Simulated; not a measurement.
# Se4Nb2Na2, a composed functional: a self-consistent calculation at fixed positions

Program: an electronic-structure code (development build), plane waves with its own PAW datasets. The cell is a slab in vacuum. It was generated, and needn't be a real material.

## Input

Lengths are in Å, energies in eV and positions fractional. Keys for the starting density, mixing and convergence are left out.

```yaml
crystal:
  lattice:
    - [15.315347, 0.0, 0.0]
    - [0.061991, -3.347558, 0.0]
    - [0.0, 0.0, 18.89177649]
  atoms:
    - { symbol: Se, position: [0.141249, 0.443845, 0.45145188] }
    - { symbol: Se, position: [0.639912, 0.910605, 0.49702797] }
    - { symbol: Se, position: [0.356792, 0.447677, 0.44993122] }
    - { symbol: Se, position: [0.864877, 0.905973, 0.50027438] }
    - { symbol: Nb, position: [0.251603, 0.359955, 0.54879571] }
    - { symbol: Nb, position: [0.753098, 0.340332, 0.55006878] }
    - { symbol: Na, position: [0.999771, 0.424332, 0.54767662] }
    - { symbol: Na, position: [0.495517, 0.359992, 0.53924555] }
kpoints:
  mp_grid: { grid: [2, 5, 1], shift: [0.5, 0.5, 0.0] }
magnetization:
  spin_polarized: false
scf:
  occupations: { method: fermi_dirac }
  lower_state_search: "off"
hamiltonian:
  pseudopotentials: { kind: paw }
  xc: { exchange: rpbe, correlation: vwn5 }
efield:
  axis: 3
  dipole_correction: true
basis:
  ecutwfc: 420
```

## Result

- Free energy: -34269.1256 eV per cell, -4283.6407 eV per atom (its zero depends on the PAW datasets)
- Energy extrapolated to zero smearing: -34269.0142 eV per cell
- Valence electrons: 108
- k-points at the start of the run: 5
- Spin: not polarised

Electrons near each atom are the smooth valence density's integral over a sphere (radii in Å: Se 1.40, Nb 1.40, Na 1.40). The spheres may overlap, only waves up to 11 Å⁻¹ are summed, and the values aren't ionic charges.

| Atom | Electrons |
|---|---|
| Se 1 | 14.91 |
| Se 2 | 15.12 |
| Se 3 | 14.95 |
| Se 4 | 15.17 |
| Nb 5 | 11.12 |
| Nb 6 | 11.26 |
| Na 7 | 8.27 |
| Na 8 | 8.28 |

Long-wave Fourier components of the smooth valence density, as the integral over the cell of the density times exp(-iG·r), in electrons:

| h k l | d, Å | Re | Im |
|---|---|---|---|
| 0 0 1 | 18.892 | -103 | 2.50 |
| 1 0 0 | 15.313 | 0.63 | -0.82 |
| 1 0 1 | 11.896 | -7.79 | 0.41 |
| 1 0 -1 | 11.896 | 6.75 | -1.03 |
| 0 0 2 | 9.446 | 89.7 | -4.31 |
| 1 0 2 | 8.039 | 13.5 | 2.17 |
| 1 0 -2 | 8.039 | -13.1 | 4.73 |
| 2 0 0 | 7.656 | -17.7 | 1.23 |
| 2 0 1 | 7.096 | 16.0 | -1.77 |
| 2 0 -1 | 7.096 | 17.0 | -0.48 |
| 0 0 3 | 6.297 | -70.7 | 5.24 |
| 2 0 2 | 5.948 | -12.2 | 1.50 |
| 2 0 -2 | 5.948 | -14.2 | 0.20 |
| 1 0 3 | 5.824 | -17.1 | -6.39 |

This state isn't known to be the ground state.
